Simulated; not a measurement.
# TbO2, r2SCAN +U with spin-orbit coupling: a self-consistent calculation at fixed positions

Program: an electronic-structure code (development build), plane waves with its own PAW datasets. The cell is a known structure type with other elements put in, at an estimated volume. It was generated, and needn't be a real material.

## Input

Lengths are in Å, energies in eV and positions fractional. Keys for the starting density, mixing and convergence are left out.

```yaml
crystal:
  lattice:
    - [0.0, 2.61176172, 2.61176172]
    - [2.61176172, 0.0, 2.61176172]
    - [2.61176172, 2.61176172, 0.0]
  atoms:
    - { symbol: Tb, position: [0.0, 0.0, 0.0] }
    - { symbol: O, position: [0.25, 0.25, 0.25] }
    - { symbol: O, position: [0.75, 0.75, 0.75] }
kpoints:
  mp_grid: { grid: [6, 6, 6], shift: [0.0, 0.0, 0.0] }
magnetization:
  noncollinear: true
  spin_orbit: true
scf:
  occupations: { method: fermi_dirac }
hamiltonian:
  pseudopotentials: { kind: paw_fr }
  xc: r2scan
  hubbard:
    projectors: all-electron-ortho-atomic
    sites: [{ species: Tb, l: f, u: 7.37, j: 0.85 }]
basis:
  ecutwfc: 500
```

## Result

- Free energy: -11072.9042 eV per cell, -3690.9681 eV per atom (its zero depends on the PAW datasets)
- Energy extrapolated to zero smearing: -11072.8396 eV per cell
- Valence electrons: 31
- k-points at the start of the run: 112 (the crystal's symmetry wasn't imposed)
- Spin: spinor wavefunctions, with every site's spin moment under 0.01 μB

Electrons near each atom are the smooth valence density's integral over a sphere (radii in Å: Tb 1.40, O 0.95). The spheres may overlap, only waves up to 11 Å⁻¹ are summed, and the values aren't ionic charges.

| Atom | Electrons |
|---|---|
| Tb 1 | 17.05 |
| O 2 | 5.70 |
| O 3 | 5.70 |

Eigenvalues of the Hubbard occupation matrices (spin and orbital together):

- Tb 1 4f: 0.01 0.01 0.01 0.01 0.02 0.02 0.98 0.98 1.00 1.00 1.00 1.00 1.00 1.00

Long-wave Fourier components of the smooth valence density, as its integral over the cell times exp(-iG·r), in electrons:

| h k l | d, Å | Re | Im |
|---|---|---|---|
| 0 1 0 | 3.016 | 11.6 | 0.00 |
| 1 0 0 | 3.016 | 11.6 | 0.00 |
| 1 1 1 | 3.016 | 11.6 | 0.00 |
| 0 0 1 | 3.016 | 11.6 | 0.00 |
| 0 1 1 | 2.612 | 2.08 | 0.00 |
| 1 0 1 | 2.612 | 2.08 | 0.00 |
| 1 1 0 | 2.612 | 2.08 | 0.00 |
| 1 -1 0 | 1.847 | 12.1 | 0.00 |
| 1 2 1 | 1.847 | 12.1 | 0.00 |
| 2 1 1 | 1.847 | 12.1 | 0.00 |
| 0 1 -1 | 1.847 | 12.1 | 0.00 |
| 1 0 -1 | 1.847 | 12.1 | 0.00 |
| 1 1 2 | 1.847 | 12.1 | 0.00 |
| 0 2 1 | 1.575 | 5.07 | 0.00 |

A later search on this cell and these settings reached a lower state, so the state above isn't the ground state. An open f shell has many self-consistent states, and a run often ends in a higher one.
